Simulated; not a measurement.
# Bi2O4MoEr, a composed functional: a self-consistent calculation at fixed positions

Program: an electronic-structure code (development build), plane waves with its own PAW datasets. The cell is a known structure type with other elements put in, then strained and with its atoms displaced. It was generated, and needn't be a real material.

## Input

Lengths are in Å, energies in eV and positions fractional. Keys for the starting density, mixing and convergence are left out.

```yaml
crystal:
  lattice:
    - [3.819868, -0.012818, 0.009071]
    - [-0.012818, 3.812135, -0.010367]
    - [0.021486, -0.024554, 9.044681]
  atoms:
    - { symbol: Bi, position: [0.493261, 0.50757, 0.743943] }
    - { symbol: Bi, position: [0.537998, 0.481556, 0.282985] }
    - { symbol: O, position: [0.535237, 0.984394, 0.829958] }
    - { symbol: O, position: [0.050441, 0.423904, 0.843922] }
    - { symbol: O, position: [0.472122, 0.00834, 0.158175] }
    - { symbol: O, position: [0.012524, 0.466314, 0.147784] }
    - { symbol: Mo, position: [0.934654, 0.991031, 0.485411] }
    - { symbol: Er, position: [0.004627, 0.047602, 0.002495] }
kpoints:
  mp_grid: { grid: [5, 5, 2], shift: [0.0, 0.0, 0.5] }
magnetization:
  spin_polarized: false
scf:
  occupations: { method: fermi_dirac }
  lower_state_search: standard
hamiltonian:
  pseudopotentials: { kind: paw }
  xc: { exchange: r2scan, correlation: pbe }
basis:
  ecutwfc: 500
```

## Result

- Free energy: -44150.3095 eV per cell, -5518.7887 eV per atom (its zero depends on the PAW datasets)
- Energy extrapolated to zero smearing: -44150.0336 eV per cell
- Valence electrons: 90
- k-points at the start of the run: 25
- Spin: not polarised

Electrons near each atom are the smooth valence density's integral over a sphere (radii in Å: Bi 1.40, O 0.95, Mo 1.40, Er 1.40). The spheres may overlap, only waves up to 11 Å⁻¹ are summed, and the values aren't ionic charges.

| Atom | Electrons |
|---|---|
| Bi 1 | 13.17 |
| Bi 2 | 12.78 |
| O 3 | 5.85 |
| O 4 | 5.90 |
| O 5 | 5.74 |
| O 6 | 5.78 |
| Mo 7 | 12.23 |
| Er 8 | 20.24 |

Long-wave Fourier components of the smooth valence density, as its integral over the cell times exp(-iG·r), in electrons:

| h k l | d, Å | Re | Im |
|---|---|---|---|
| 0 0 1 | 9.044 | 17.2 | -0.88 |
| 0 0 2 | 4.522 | -1.15 | 4.32 |
| 1 0 0 | 3.820 | 6.13 | 3.44 |
| 0 1 0 | 3.812 | 6.59 | -8.19 |
| 1 0 1 | 3.525 | 12.9 | -7.12 |
| 0 1 -1 | 3.520 | 9.59 | -5.86 |
| 1 0 -1 | 3.513 | 8.60 | -3.89 |
| 0 1 1 | 3.506 | 7.47 | -7.66 |
| 0 0 3 | 3.015 | -5.18 | -6.09 |
| 1 0 2 | 2.925 | 34.7 | -0.01 |
| 0 1 -2 | 2.922 | 33.4 | -1.15 |
| 1 0 -2 | 2.911 | 38.5 | 3.12 |
| 0 1 2 | 2.907 | 34.5 | -3.67 |
| 1 -1 0 | 2.707 | 17.7 | 8.81 |

This state isn't known to be the ground state.
